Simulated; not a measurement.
# FeP2, PBE: a self-consistent calculation at fixed positions

Program: an electronic-structure code (development build), plane waves with its own PAW datasets. The system is an isolated atom, molecule or cluster in a periodic box.

## Input

Lengths are in Å, energies in eV and positions fractional. Keys for the starting density, mixing and convergence are left out.

```yaml
crystal:
  lattice:
    - [11.867687, 0.0, 0.0]
    - [0.0, 13.188061, 0.0]
    - [0.0, 0.0, 14.285076]
  atoms:
    - { symbol: Fe, position: [0.527278956, 0.574607263, 0.536926996] }
    - { symbol: P, position: [0.472721044, 0.545938741, 0.392724922] }
    - { symbol: P, position: [0.506402112, 0.425392737, 0.607275078] }
kpoints:
  mp_grid: { grid: [1, 1, 1], shift: [0.0, 0.0, 0.0] }
magnetization:
  spin_polarized: false
scf:
  occupations: { method: fermi_dirac, width: 0.0347 }
  lower_state_search: "off"
hamiltonian:
  pseudopotentials: { kind: paw }
  xc: pbe
basis:
  ecutwfc: 420
```

## Result

- Free energy: -5984.5207 eV per cell, -1994.8402 eV per atom (its zero depends on the PAW datasets)
- Energy extrapolated to zero smearing: -5984.5033 eV per cell
- Valence electrons: 26
- k-points at the start of the run: 1
- Spin: not polarised

Electrons near each atom are the smooth valence density's integral over a sphere (radii in Å: Fe 1.40, P 1.39). The spheres may overlap, only waves up to 11 Å⁻¹ are summed, and the values aren't ionic charges.

| Atom | Electrons |
|---|---|
| Fe 1 | 15.44 |
| P 2 | 4.06 |
| P 3 | 4.03 |

Long-wave Fourier components of the smooth valence density, as its integral over the cell times exp(-iG·r), in electrons:

| h k l | d, Å | Re | Im |
|---|---|---|---|
| 0 0 1 | 14.285 | -22.7 | 3.54 |
| 0 1 0 | 13.188 | -22.8 | 6.13 |
| 1 0 0 | 11.868 | -24.6 | 1.97 |
| 0 1 1 | 9.690 | 20.5 | -8.99 |
| 0 1 -1 | 9.690 | 19.4 | -3.09 |
| 1 0 1 | 9.129 | 20.4 | -5.46 |
| 1 0 -1 | 9.129 | 22.7 | 1.42 |
| 1 1 0 | 8.822 | 20.7 | -7.64 |
| 1 -1 0 | 8.822 | 22.4 | 4.18 |
| 1 1 1 | 7.506 | -17.5 | 10.2 |
| 1 1 -1 | 7.506 | -18.6 | 5.04 |
| 1 -1 1 | 7.506 | -18.2 | -0.87 |
| 1 -1 -1 | 7.506 | -21.2 | -7.24 |
| 0 0 2 | 7.143 | 15.2 | -6.52 |

This state isn't known to be the ground state.
